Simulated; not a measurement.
# Se2, PBE: a self-consistent calculation at fixed positions

Program: an electronic-structure code (development build), plane waves with its own PAW datasets. The cell is a crystal's, with a point defect. It was generated, and needn't be a real material.

## Input

Lengths are in Å, energies in eV and positions fractional. Keys for the starting density, mixing and convergence are left out.

```yaml
crystal:
  lattice:
    - [3.62503, -0.062955, 0.034277]
    - [1.867712, -3.09196, -0.057474]
    - [-0.153326, -0.380667, -15.697536]
  atoms:
    - { symbol: Se, position: [0.25392, 0.540991, 0.393874] }
    - { symbol: Se, position: [0.294836, 0.472217, 0.583796] }
kpoints:
  mp_grid: { grid: [6, 6, 2], shift: [0.5, 0.0, 0.0] }
magnetization:
  spin_polarized: false
scf:
  occupations: { method: fermi_dirac }
  lower_state_search: "off"
hamiltonian:
  pseudopotentials: { kind: paw }
  xc: pbe
basis:
  ecutwfc: 420
```

## Result

- Free energy: -10935.7743 eV per cell, -5467.8872 eV per atom (its zero depends on the PAW datasets)
- Energy extrapolated to zero smearing: -10935.7214 eV per cell
- Valence electrons: 32
- k-points at the start of the run: 36
- Spin: not polarised

Electrons near each atom are the smooth valence density's integral over a sphere (radii in Å: Se 1.40). The spheres may overlap, only waves up to 11 Å⁻¹ are summed, and the values aren't ionic charges.

| Atom | Electrons |
|---|---|
| Se 1 | 14.43 |
| Se 2 | 14.43 |

Long-wave Fourier components of the smooth valence density, as its integral over the cell times exp(-iG·r), in electrons:

| h k l | d, Å | Re | Im |
|---|---|---|---|
| 0 0 1 | 15.681 | -26.0 | -1.82 |
| 0 0 2 | 7.841 | 10.9 | 1.55 |
| 0 0 3 | 5.227 | 5.82 | 1.24 |
| 0 0 4 | 3.920 | -17.4 | -5.03 |
| 1 1 0 | 3.167 | 4.26 | 21.6 |
| 0 0 5 | 3.136 | 20.6 | 7.55 |
| 1 1 1 | 3.109 | -2.37 | -18.9 |
| 1 1 -1 | 3.100 | -4.43 | -16.3 |
| 1 0 0 | 3.068 | -3.28 | -21.3 |
| 0 1 0 | 3.056 | -21.1 | 0.88 |
| 1 0 -1 | 3.035 | 4.26 | 18.8 |
| 0 1 1 | 3.028 | 20.0 | 0.57 |
| 1 0 1 | 2.988 | 1.33 | 16.0 |
| 0 1 -1 | 2.973 | 14.6 | -1.63 |

This state isn't known to be the ground state.
